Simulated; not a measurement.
# Zn13Co, revPBE +U: a self-consistent calculation at fixed positions

Program: an electronic-structure code (development build), plane waves with its own PAW datasets. The cell is a slab in vacuum. It was generated, and needn't be a real material.

## Input

Lengths are in Å, energies in eV and positions fractional. Keys for the starting density, mixing and convergence are left out.

```yaml
crystal:
  lattice:
    - [6.473126, 0.0, 0.0]
    - [-0.686649, -4.718084, 0.0]
    - [0.0, 0.0, 21.72121605]
  atoms:
    - { symbol: Zn, position: [0.668961, 0.208667, 0.60532035] }
    - { symbol: Zn, position: [0.461996, 0.597913, 0.5650318] }
    - { symbol: Zn, position: [0.720781, 0.641637, 0.45386066] }
    - { symbol: Zn, position: [0.931007, 0.26607, 0.49851153] }
    - { symbol: Co, position: [0.033719, 0.478097, 0.39198268] }
    - { symbol: Zn, position: [0.392317, 0.796085, 0.39132247] }
    - { symbol: Zn, position: [0.246631, 0.108878, 0.57418803] }
    - { symbol: Zn, position: [0.677951, 0.182499, 0.39245437] }
    - { symbol: Zn, position: [0.156859, 0.735764, 0.48764422] }
    - { symbol: Zn, position: [0.332117, 0.303076, 0.45228996] }
    - { symbol: Zn, position: [0.080473, 0.529887, 0.60867753] }
    - { symbol: Zn, position: [0.854221, 0.844377, 0.5615928] }
    - { symbol: Zn, position: [0.565741, 0.022886, 0.50055873] }
    - { symbol: Zn, position: [0.044386, 9.9e-05, 0.39296858] }
kpoints:
  mp_grid: { grid: [3, 4, 1], shift: [0.0, 0.0, 0.0] }
magnetization:
  spin_polarized: false
scf:
  occupations: { method: fermi_dirac }
  lower_state_search: "off"
hamiltonian:
  pseudopotentials: { kind: paw }
  xc: revpbe
  hubbard:
    projectors: all-electron-ortho-atomic
    sites: [{ species: Co, l: d, u: 5.58, j: 0.47 }]
efield:
  axis: 3
  dipole_correction: true
  amplitude: 0.066
basis:
  ecutwfc: 420
```

## Result

- Free energy: -48319.4069 eV per cell, -3451.3862 eV per atom (its zero depends on the PAW datasets)
- Energy extrapolated to zero smearing: -48319.3063 eV per cell
- Valence electrons: 173
- k-points at the start of the run: 7
- Spin: not polarised

Electrons near each atom are the smooth valence density's integral over a sphere (radii in Å: Zn 1.40, Co 1.39). The spheres may overlap, only waves up to 11 Å⁻¹ are summed, and the values aren't ionic charges.

| Atom | Electrons |
|---|---|
| Zn 1 | 11.16 |
| Zn 2 | 11.33 |
| Zn 3 | 11.39 |
| Zn 4 | 11.47 |
| Co 5 | 16.81 |
| Zn 6 | 11.32 |
| Zn 7 | 11.29 |
| Zn 8 | 11.36 |
| Zn 9 | 11.53 |
| Zn 10 | 11.45 |
| Zn 11 | 11.17 |
| Zn 12 | 11.54 |
| Zn 13 | 11.72 |
| Zn 14 | 11.47 |

Eigenvalues of the Hubbard occupation matrices (for one spin):

- Co 5 3d: 0.75 0.84 0.85 0.88 0.91

Long-wave Fourier components of the smooth valence density, as its integral over the cell times exp(-iG·r), in electrons:

| h k l | d, Å | Re | Im |
|---|---|---|---|
| 0 0 1 | 21.721 | -151 | -11.5 |
| 0 0 2 | 10.861 | 93.2 | 16.6 |
| 0 0 3 | 7.240 | -25.7 | -12.6 |
| 1 0 0 | 6.406 | 11.8 | -2.84 |
| 1 0 1 | 6.144 | -11.0 | -3.02 |
| 1 0 -1 | 6.144 | -6.24 | 7.31 |
| 1 0 2 | 5.518 | 4.42 | 7.68 |
| 1 0 -2 | 5.518 | -2.63 | -8.33 |
| 0 0 4 | 5.430 | -26.0 | 2.30 |
| 1 0 3 | 4.798 | 4.25 | -9.20 |
| 1 0 -3 | 4.798 | 9.96 | 5.33 |
| 0 1 0 | 4.718 | -1.32 | -4.80 |
| 0 1 1 | 4.611 | 1.63 | 2.33 |
| 0 1 -1 | 4.611 | -1.02 | 4.02 |

This state isn't known to be the ground state.
